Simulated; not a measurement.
# Hf2O4, r2SCAN: a self-consistent calculation at fixed positions

Program: an electronic-structure code (development build), plane waves with its own PAW datasets. The cell is strained, with displaced atoms. It was generated, and needn't be a real material.

## Input

Lengths are in Å, energies in eV and positions fractional. Keys for the starting density, mixing and convergence are left out.

```yaml
crystal:
  lattice:
    - [-2.789527, 5.05572, 2.684569]
    - [2.527553, -0.024036, 2.470668]
    - [2.555706, 2.437044, -0.05219]
  atoms:
    - { symbol: Hf, position: [0.999138, 0.002538, 0.994017] }
    - { symbol: Hf, position: [0.506747, 0.49814, 0.999531] }
    - { symbol: O, position: [0.117033, 0.378965, 0.235824] }
    - { symbol: O, position: [0.623872, 0.879319, 0.248439] }
    - { symbol: O, position: [0.374537, 0.14042, 0.749097] }
    - { symbol: O, position: [0.87526, 0.630528, 0.755166] }
kpoints:
  mp_grid: { grid: [3, 6, 6], shift: [0.0, 0.5, 0.0] }
magnetization:
  spin_polarized: false
scf:
  occupations: { method: fermi_dirac }
  lower_state_search: "off"
hamiltonian:
  pseudopotentials: { kind: paw }
  xc: r2scan
basis:
  ecutwfc: 500
```

## Result

- Free energy: -33752.0314 eV per cell, -5625.3386 eV per atom (its zero depends on the PAW datasets)
- Energy extrapolated to zero smearing: -33752.0314 eV per cell
- Valence electrons: 76
- k-points at the start of the run: 54
- Spin: not polarised

Electrons near each atom are the smooth valence density's integral over a sphere (radii in Å: Hf 1.40, O 0.95). The spheres may overlap, only waves up to 11 Å⁻¹ are summed, and the values aren't ionic charges.

| Atom | Electrons |
|---|---|
| Hf 1 | 24.11 |
| Hf 2 | 24.07 |
| O 3 | 5.85 |
| O 4 | 5.86 |
| O 5 | 5.84 |
| O 6 | 5.86 |

Long-wave Fourier components of the smooth valence density, as its integral over the cell times exp(-iG·r), in electrons:

| h k l | d, Å | Re | Im |
|---|---|---|---|
| 1 0 0 | 6.123 | 0.22 | 1.25 |
| 2 0 0 | 3.061 | 35.6 | -1.26 |
| 0 1 1 | 3.040 | -0.19 | -0.24 |
| 0 1 0 | 3.015 | -0.21 | -0.68 |
| 1 0 1 | 2.986 | 0.56 | 1.20 |
| 0 0 1 | 2.937 | 34.8 | 0.71 |
| 1 -1 0 | 2.898 | 34.0 | -0.53 |
| 1 1 1 | 2.863 | 32.4 | -0.02 |
| 1 -1 -1 | 2.602 | 14.7 | -1.87 |
| 1 1 0 | 2.546 | 14.6 | -0.13 |
| 2 0 1 | 2.487 | 14.3 | -1.26 |
| 1 0 -1 | 2.404 | 0.20 | 0.20 |
| 2 -1 0 | 2.347 | -0.35 | 1.78 |
| 2 1 1 | 2.299 | -0.39 | 1.89 |

This state isn't known to be the ground state.
